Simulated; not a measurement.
# Si4S4Te4, PBE: a self-consistent calculation at fixed positions

Program: an electronic-structure code (development build), plane waves with its own PAW datasets. The cell is a known structure type with other elements put in, then strained and with its atoms displaced. It was generated, and needn't be a real material.

## Input

Lengths are in Å, energies in eV and positions fractional. Keys for the starting density, mixing and convergence are left out.

```yaml
crystal:
  lattice:
    - [5.570359, 0.021359, -0.084902]
    - [0.052799, 13.966967, 0.108578]
    - [-0.059222, 0.030638, 3.967998]
  atoms:
    - { symbol: Si, position: [0.017467, 0.315529, 0.004062] }
    - { symbol: Si, position: [0.983648, 0.685698, 0.996312] }
    - { symbol: Si, position: [0.519623, 0.188734, 0.508336] }
    - { symbol: Si, position: [0.48144, 0.813606, 0.490041] }
    - { symbol: S, position: [0.258376, 0.426796, 0.999064] }
    - { symbol: S, position: [0.739224, 0.575469, 0.991204] }
    - { symbol: S, position: [0.770978, 0.070067, 0.506118] }
    - { symbol: S, position: [0.226455, 0.928492, 0.499461] }
    - { symbol: Te, position: [0.247574, 0.153761, 0.995799] }
    - { symbol: Te, position: [0.757547, 0.840531, 0.995503] }
    - { symbol: Te, position: [0.752012, 0.343243, 0.506519] }
    - { symbol: Te, position: [0.254836, 0.655381, 0.502963] }
kpoints:
  mp_grid: { grid: [3, 2, 5], shift: [0.0, 0.5, 0.0] }
magnetization:
  spin_polarized: false
scf:
  occupations: { method: methfessel_paxton, width: 0.22 }
  lower_state_search: "off"
hamiltonian:
  pseudopotentials: { kind: paw }
  xc: pbe
total_charge: 2
basis:
  ecutwfc: 420
```

## Result

- Free energy: -34083.3446 eV per cell, -2840.2787 eV per atom (its zero depends on the PAW datasets)
- Energy extrapolated to zero smearing: -34083.3347 eV per cell
- Valence electrons: 102
- k-points at the start of the run: 15
- Spin: not polarised

Electrons near each atom are the smooth valence density's integral over a sphere (radii in Å: Si 1.40, S 1.32, Te 1.40). The spheres may overlap, only waves up to 11 Å⁻¹ are summed, and the values aren't ionic charges.

| Atom | Electrons |
|---|---|
| Si 1 | 3.61 |
| Si 2 | 3.64 |
| Si 3 | 3.46 |
| Si 4 | 3.48 |
| S 5 | 5.19 |
| S 6 | 5.19 |
| S 7 | 5.10 |
| S 8 | 5.12 |
| Te 9 | 14.04 |
| Te 10 | 14.09 |
| Te 11 | 14.11 |
| Te 12 | 14.08 |

Long-wave Fourier components of the smooth valence density, as its integral over the cell times exp(-iG·r), in electrons:

| h k l | d, Å | Re | Im |
|---|---|---|---|
| 0 1 0 | 13.965 | -0.09 | 0.34 |
| 0 2 0 | 6.983 | -17.4 | -0.41 |
| 1 0 0 | 5.568 | 1.36 | 0.00 |
| 1 1 0 | 5.187 | -1.88 | -0.32 |
| 1 -1 0 | 5.158 | -1.46 | -0.15 |
| 0 3 0 | 4.655 | 0.65 | -0.89 |
| 1 2 0 | 4.371 | -30.2 | -0.11 |
| 1 -2 0 | 4.337 | 30.7 | -1.92 |
| 0 0 1 | 3.966 | 0.02 | 1.64 |
| 0 1 1 | 3.831 | 9.58 | 0.18 |
| 0 1 -1 | 3.800 | 9.06 | 0.42 |
| 1 3 0 | 3.586 | 4.97 | -0.07 |
| 1 -3 0 | 3.558 | 4.84 | 0.21 |
| 0 4 0 | 3.491 | -33.1 | -1.24 |

This state isn't known to be the ground state.
